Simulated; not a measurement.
# Ca4Au4Pb2, HSE06: a self-consistent calculation at fixed positions

Program: an electronic-structure code (development build), plane waves with its own PAW datasets. The cell is a crystal's, with a point defect. It was generated, and needn't be a real material.

## Input

Lengths are in Å, energies in eV and positions fractional. Keys for the starting density, mixing and convergence are left out.

```yaml
crystal:
  lattice:
    - [7.806353, -0.18851, -0.049976]
    - [-0.18851, 7.988827, -0.069244]
    - [-0.023784, -0.032954, 3.745348]
  atoms:
    - { symbol: Ca, position: [0.199908, 0.6852, 0.538609] }
    - { symbol: Ca, position: [0.339616, 0.172079, 0.494409] }
    - { symbol: Au, position: [0.827913, 0.324152, 0.520276] }
    - { symbol: Ca, position: [0.668663, 0.824016, 0.551361] }
    - { symbol: Au, position: [0.623146, 0.11293, 0.032129] }
    - { symbol: Au, position: [0.866425, 0.642628, 0.982035] }
    - { symbol: Ca, position: [0.393475, 0.893749, 0.974321] }
    - { symbol: Au, position: [0.135664, 0.367273, 0.959408] }
    - { symbol: Pb, position: [0.0006, 0.996953, 0.011292] }
    - { symbol: Pb, position: [0.493239, 0.499007, 0.979132] }
kpoints:
  mp_grid: { grid: [2, 1, 3], shift: [0, 0, 0] }
magnetization:
  spin_polarized: false
scf:
  occupations: { method: fermi_dirac, width: 0.0244 }
hamiltonian:
  pseudopotentials: { kind: paw }
  xc: hse06
basis:
  ecutwfc: 420
```

## Result

The hybrid ran on the mesh above. Its free energy and density were then corrected to a 3×3×5 mesh, by adding the change that a PBE run showed between the two meshes.

- Free energy: -83699.8491 eV per cell, -8369.9849 eV per atom (its zero depends on the PAW datasets)
- Valence electrons: 144
- k-points at the start of the run: 4
- Spin: not polarised

Electrons near each atom are the smooth valence density's integral over a sphere (radii in Å: Ca 1.40, Au 1.40, Pb 1.40). The spheres may overlap, only waves up to 11 Å⁻¹ are summed, and the values aren't ionic charges.

| Atom | Electrons |
|---|---|
| Ca 1 | 8.51 |
| Ca 2 | 8.56 |
| Au 3 | 17.69 |
| Ca 4 | 8.60 |
| Au 5 | 18.00 |
| Au 6 | 17.85 |
| Ca 7 | 8.96 |
| Au 8 | 17.85 |
| Pb 9 | 12.04 |
| Pb 10 | 12.06 |

Long-wave Fourier components of the smooth valence density, as its integral over the cell times exp(-iG·r), in electrons:

| h k l | d, Å | Re | Im |
|---|---|---|---|
| 0 1 0 | 7.981 | -5.71 | -12.6 |
| 1 0 0 | 7.799 | 5.68 | 13.4 |
| 1 -1 0 | 5.717 | -13.0 | 2.12 |
| 1 1 0 | 5.449 | -13.9 | 2.54 |
| 0 2 0 | 3.990 | -2.70 | -0.30 |
| 2 0 0 | 3.900 | -2.39 | 1.40 |
| 0 0 1 | 3.745 | 32.4 | 9.10 |
| 1 -2 0 | 3.624 | -17.2 | -13.4 |
| 2 -1 0 | 3.572 | 15.8 | -11.2 |
| 1 2 0 | 3.486 | 3.14 | 4.44 |
| 2 1 0 | 3.439 | -3.19 | -6.21 |
| 0 1 -1 | 3.414 | 3.46 | 9.30 |
| 1 0 -1 | 3.393 | -0.61 | -3.70 |
| 0 1 1 | 3.367 | -2.17 | -3.92 |

This state isn't known to be the ground state.
